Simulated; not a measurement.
# MgLiInAu, r2SCAN: a self-consistent calculation at fixed positions

Program: an electronic-structure code (development build), plane waves with its own PAW datasets. The cell is a known structure type with other elements put in, then strained and with its atoms displaced. It was generated, and needn't be a real material.

## Input

Lengths are in Å, energies in eV and positions fractional. Keys for the starting density, mixing and convergence are left out.

```yaml
crystal:
  lattice:
    - [0.068982, 3.312846, 3.148974]
    - [3.285448, 0.068955, 3.149001]
    - [3.343292, 3.370717, 0.011111]
  atoms:
    - { symbol: Mg, position: [0.413088, 0.550005, 0.579458] }
    - { symbol: Li, position: [0.609266, 0.722748, 0.928027] }
    - { symbol: In, position: [0.00599, 0.983419, 0.00178] }
    - { symbol: Au, position: [0.241821, 0.263497, 0.280767] }
kpoints:
  mp_grid: { grid: [5, 5, 5], shift: [0.5, 0.5, 0.5] }
magnetization:
  spin_polarized: false
scf:
  occupations: { method: fermi_dirac, width: 0.0188 }
  lower_state_search: "off"
hamiltonian:
  pseudopotentials: { kind: paw }
  xc: r2scan
basis:
  ecutwfc: 500
```

## Result

- Free energy: -20908.0171 eV per cell, -5227.0043 eV per atom (its zero depends on the PAW datasets)
- Energy extrapolated to zero smearing: -20908.0168 eV per cell
- Valence electrons: 45
- k-points at the start of the run: 63
- Spin: not polarised

Electrons near each atom are the smooth valence density's integral over a sphere (radii in Å: Mg 1.40, Li 1.40, In 1.40, Au 1.40). The spheres may overlap, only waves up to 11 Å⁻¹ are summed, and the values aren't ionic charges.

| Atom | Electrons |
|---|---|
| Mg 1 | 9.07 |
| Li 2 | 3.07 |
| In 3 | 11.68 |
| Au 4 | 18.05 |

Long-wave Fourier components of the smooth valence density, as its integral over the cell times exp(-iG·r), in electrons:

| h k l | d, Å | Re | Im |
|---|---|---|---|
| 1 1 1 | 3.797 | 4.53 | 14.1 |
| 0 0 1 | 3.780 | 1.45 | -9.14 |
| 0 1 0 | 3.696 | -0.01 | -8.32 |
| 1 0 0 | 3.695 | 1.35 | -16.8 |
| 1 0 1 | 3.305 | 1.10 | 2.20 |
| 0 1 1 | 3.278 | -0.10 | 0.47 |
| 1 1 0 | 3.143 | 1.81 | 0.92 |
| 1 1 2 | 2.374 | 19.3 | -9.28 |
| 1 -1 0 | 2.284 | 19.2 | 6.09 |
| 2 1 1 | 2.282 | 21.0 | 1.44 |
| 0 1 -1 | 2.274 | 20.5 | 4.20 |
| 1 2 1 | 2.273 | 20.3 | -4.94 |
| 1 0 -1 | 2.265 | 16.1 | 8.62 |
| 2 1 2 | 2.006 | -2.98 | -3.80 |

This state isn't known to be the ground state.
